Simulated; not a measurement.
# Mg2Ag2Te2, a composed functional: a self-consistent calculation at fixed positions

Program: an electronic-structure code (development build), plane waves with its own PAW datasets. The cell is a known structure type with other elements put in, then strained and with its atoms displaced. It was generated, and needn't be a real material.

## Input

Lengths are in Å, energies in eV and positions fractional. Keys for the starting density, mixing and convergence are left out.

```yaml
crystal:
  lattice:
    - [4.499392, 0.000747, -0.033446]
    - [0.000747, 4.69008, -0.091787]
    - [-0.055279, -0.151705, 7.438161]
  atoms:
    - { symbol: Mg, position: [0.987475, 0.521213, 0.152862] }
    - { symbol: Mg, position: [0.508894, 0.039252, 0.803849] }
    - { symbol: Ag, position: [0.990989, 0.02045, 0.989802] }
    - { symbol: Ag, position: [0.533626, 0.501054, 0.997876] }
    - { symbol: Te, position: [0.026108, 0.491532, 0.718762] }
    - { symbol: Te, position: [0.487277, 0.94057, 0.254057] }
kpoints:
  mp_grid: { grid: [4, 4, 3], shift: [0.0, 0.0, 0.0] }
magnetization:
  spin_polarized: false
scf:
  occupations: { method: fermi_dirac, width: 0.0991 }
  lower_state_search: "off"
hamiltonian:
  pseudopotentials: { kind: paw }
  xc:
    exchange: { pbe: { weight: 1.0, kappa: 0.762, mu: 0.2745 } }
    correlation: { pbe: { weight: 1.0, beta: 0.0324 } }
basis:
  ecutwfc: 420
```

## Result

- Free energy: -33252.8242 eV per cell, -5542.1374 eV per atom (its zero depends on the PAW datasets)
- Energy extrapolated to zero smearing: -33252.7695 eV per cell
- Valence electrons: 90
- k-points at the start of the run: 26
- Spin: not polarised

Electrons near each atom are the smooth valence density's integral over a sphere (radii in Å: Mg 1.40, Ag 1.40, Te 1.40). The spheres may overlap, only waves up to 11 Å⁻¹ are summed, and the values aren't ionic charges.

| Atom | Electrons |
|---|---|
| Mg 1 | 9.15 |
| Mg 2 | 8.97 |
| Ag 3 | 18.22 |
| Ag 4 | 18.27 |
| Te 5 | 14.07 |
| Te 6 | 14.10 |

Long-wave Fourier components of the smooth valence density, as its integral over the cell times exp(-iG·r), in electrons:

| h k l | d, Å | Re | Im |
|---|---|---|---|
| 0 0 1 | 7.433 | 40.3 | 2.22 |
| 0 1 0 | 4.687 | -1.17 | 1.05 |
| 1 0 0 | 4.499 | 0.20 | 2.29 |
| 0 1 -1 | 4.038 | -7.79 | 5.87 |
| 0 1 1 | 3.895 | 7.43 | -9.46 |
| 1 0 -1 | 3.874 | -0.66 | -4.52 |
| 1 0 1 | 3.824 | 1.17 | 14.1 |
| 0 0 2 | 3.717 | -1.12 | -3.85 |
| 1 -1 0 | 3.246 | -7.49 | 1.85 |
| 1 1 0 | 3.246 | -6.80 | -4.54 |
| 1 1 -1 | 3.017 | 27.4 | -2.48 |
| 1 -1 1 | 2.993 | 21.0 | -1.97 |
| 0 1 -2 | 2.970 | -5.03 | -19.6 |
| 1 -1 -1 | 2.956 | 19.5 | -2.08 |

This state isn't known to be the ground state.
